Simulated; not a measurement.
# Pd5Sr, r2SCAN0: a self-consistent calculation at fixed positions

Program: an electronic-structure code (development build), plane waves with its own PAW datasets. The cell is strained, with displaced atoms. It was generated, and needn't be a real material.

## Input

Lengths are in Å, energies in eV and positions fractional. Keys for the starting density, mixing and convergence are left out.

```yaml
crystal:
  lattice:
    - [2.591219, 4.604659, 0.032759]
    - [-2.621603, 4.622201, 0.034046]
    - [-0.00105, 0.031469, 4.382204]
  atoms:
    - { symbol: Pd, position: [0.353179, 0.326002, 0.998075], spin: 1.0 }
    - { symbol: Pd, position: [0.636089, 0.673815, 0.038623], spin: 1.0 }
    - { symbol: Pd, position: [0.522386, 0.491493, 0.521169], spin: 1.0 }
    - { symbol: Pd, position: [0.489126, 4.4e-05, 0.516023], spin: 1.0 }
    - { symbol: Pd, position: [0.975954, 0.502467, 0.508981], spin: 1.0 }
    - { symbol: Sr, position: [0.985645, 0.990164, 0.984298] }
kpoints:
  mp_grid: { grid: [4, 4, 4], shift: [0, 0, 0] }
magnetization:
  spin_polarized: true
scf:
  occupations: { method: fermi_dirac }
hamiltonian:
  pseudopotentials: { kind: paw }
  xc: r2scan0
basis:
  ecutwfc: 500
```

## Result

- Free energy: -38479.4176 eV per cell, -6413.2363 eV per atom (its zero depends on the PAW datasets)
- Energy extrapolated to zero smearing: -38479.4117 eV per cell
- Valence electrons: 100
- k-points at the start of the run: 36
- Spin: collinear
- Total spin moment of the cell: about 1.1 μB

Electrons near each atom are the smooth valence density's integral over a sphere (radii in Å: Pd 1.40, Sr 1.40). The spheres may overlap, only waves up to 11 Å⁻¹ are summed, and the values aren't ionic charges. The spin moments are the program's own, from other spheres that don't overlap.

| Atom | Electrons | Spin moment, μB |
|---|---|---|
| Pd 1 | 17.47 | 0.19 |
| Pd 2 | 17.55 | 0.20 |
| Pd 3 | 17.60 | 0.31 |
| Pd 4 | 17.55 | 0.27 |
| Pd 5 | 17.53 | 0.32 |
| Sr 6 | 8.09 | -0.02 |

Long-wave Fourier components of the smooth valence density, as its integral over the cell times exp(-iG·r), in electrons:

| h k l | d, Å | Re | Im |
|---|---|---|---|
| 1 1 0 | 4.613 | -19.9 | -3.68 |
| 0 1 0 | 4.551 | -21.7 | -0.16 |
| 1 0 0 | 4.526 | -26.7 | 3.26 |
| 0 0 1 | 4.382 | -8.16 | 1.56 |
| 1 1 1 | 3.200 | 4.77 | 5.52 |
| 0 1 1 | 3.168 | 8.69 | 1.12 |
| 1 0 1 | 3.159 | 3.76 | -2.87 |
| 1 1 -1 | 3.154 | 9.93 | 3.06 |
| 0 1 -1 | 3.145 | 3.07 | -0.26 |
| 1 0 -1 | 3.138 | -0.34 | -3.21 |
| 1 2 0 | 2.656 | 14.1 | 2.46 |
| 2 1 0 | 2.641 | 13.9 | 3.09 |
| 1 -1 0 | 2.606 | 13.5 | -3.64 |
| 2 2 0 | 2.307 | 17.2 | 2.13 |

This state isn't known to be the ground state.
